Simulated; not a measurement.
# SbSe4Na3, PBE: a self-consistent calculation at fixed positions

Program: an electronic-structure code (development build), plane waves with its own PAW datasets. The cell is strained, with displaced atoms. It was generated, and needn't be a real material.

## Input

Lengths are in Å, energies in eV and positions fractional. Keys for the starting density, mixing and convergence are left out.

```yaml
crystal:
  lattice:
    - [-3.756576, 3.402987, 3.750214]
    - [3.71459, -3.691431, 3.996673]
    - [3.81163, 3.746485, -4.038658]
  atoms:
    - { symbol: Sb, position: [0.037025, 0.031166, 0.02629] }
    - { symbol: Se, position: [0.383125, 0.405216, 0.436505] }
    - { symbol: Se, position: [0.702199, 0.041715, 0.04126] }
    - { symbol: Se, position: [0.976984, 0.979226, 0.667635] }
    - { symbol: Se, position: [0.066332, 0.682716, 0.039206] }
    - { symbol: Na, position: [0.984925, 0.495968, 0.504262] }
    - { symbol: Na, position: [0.53061, 0.034245, 0.545234] }
    - { symbol: Na, position: [0.456771, 0.463482, 0.963192] }
kpoints:
  mp_grid: { grid: [4, 4, 4], shift: [0.5, 0.0, 0.5] }
magnetization:
  spin_polarized: false
scf:
  occupations: { method: fermi_dirac }
  lower_state_search: "off"
hamiltonian:
  pseudopotentials: { kind: paw }
  xc: pbe
basis:
  ecutwfc: 420
```

## Result

- Free energy: -32822.9198 eV per cell, -4102.8650 eV per atom (its zero depends on the PAW datasets)
- Energy extrapolated to zero smearing: -32822.9198 eV per cell
- Valence electrons: 106
- k-points at the start of the run: 32
- Spin: not polarised

Electrons near each atom are the smooth valence density's integral over a sphere (radii in Å: Sb 1.40, Se 1.40, Na 1.40). The spheres may overlap, only waves up to 11 Å⁻¹ are summed, and the values aren't ionic charges.

| Atom | Electrons |
|---|---|
| Sb 1 | 13.87 |
| Se 2 | 15.10 |
| Se 3 | 15.38 |
| Se 4 | 15.39 |
| Se 5 | 15.13 |
| Na 6 | 8.25 |
| Na 7 | 8.27 |
| Na 8 | 8.16 |

Long-wave Fourier components of the smooth valence density, as the integral over the cell of the density times exp(-iG·r), in electrons:

| h k l | d, Å | Re | Im |
|---|---|---|---|
| 0 1 -1 | 5.456 | 18.3 | 0.28 |
| 1 0 -1 | 5.419 | 19.0 | -0.26 |
| 0 1 0 | 5.365 | 14.3 | -2.91 |
| 0 0 1 | 5.215 | 11.4 | 1.94 |
| 1 -1 0 | 5.140 | 14.0 | 3.79 |
| 1 0 0 | 5.051 | 16.2 | -2.31 |
| 1 1 -1 | 3.864 | 14.2 | 1.35 |
| 1 -1 -1 | 3.763 | -2.81 | -6.68 |
| 1 -1 1 | 3.567 | -0.35 | 8.58 |
| 1 1 -2 | 3.204 | -7.43 | 30.4 |
| 0 2 -1 | 3.164 | -3.12 | -32.1 |
| 1 0 -2 | 3.124 | -12.7 | 18.8 |
| 0 1 -2 | 3.072 | -14.0 | 25.2 |
| 1 -2 0 | 3.072 | -8.05 | 23.3 |

This state isn't known to be the ground state.
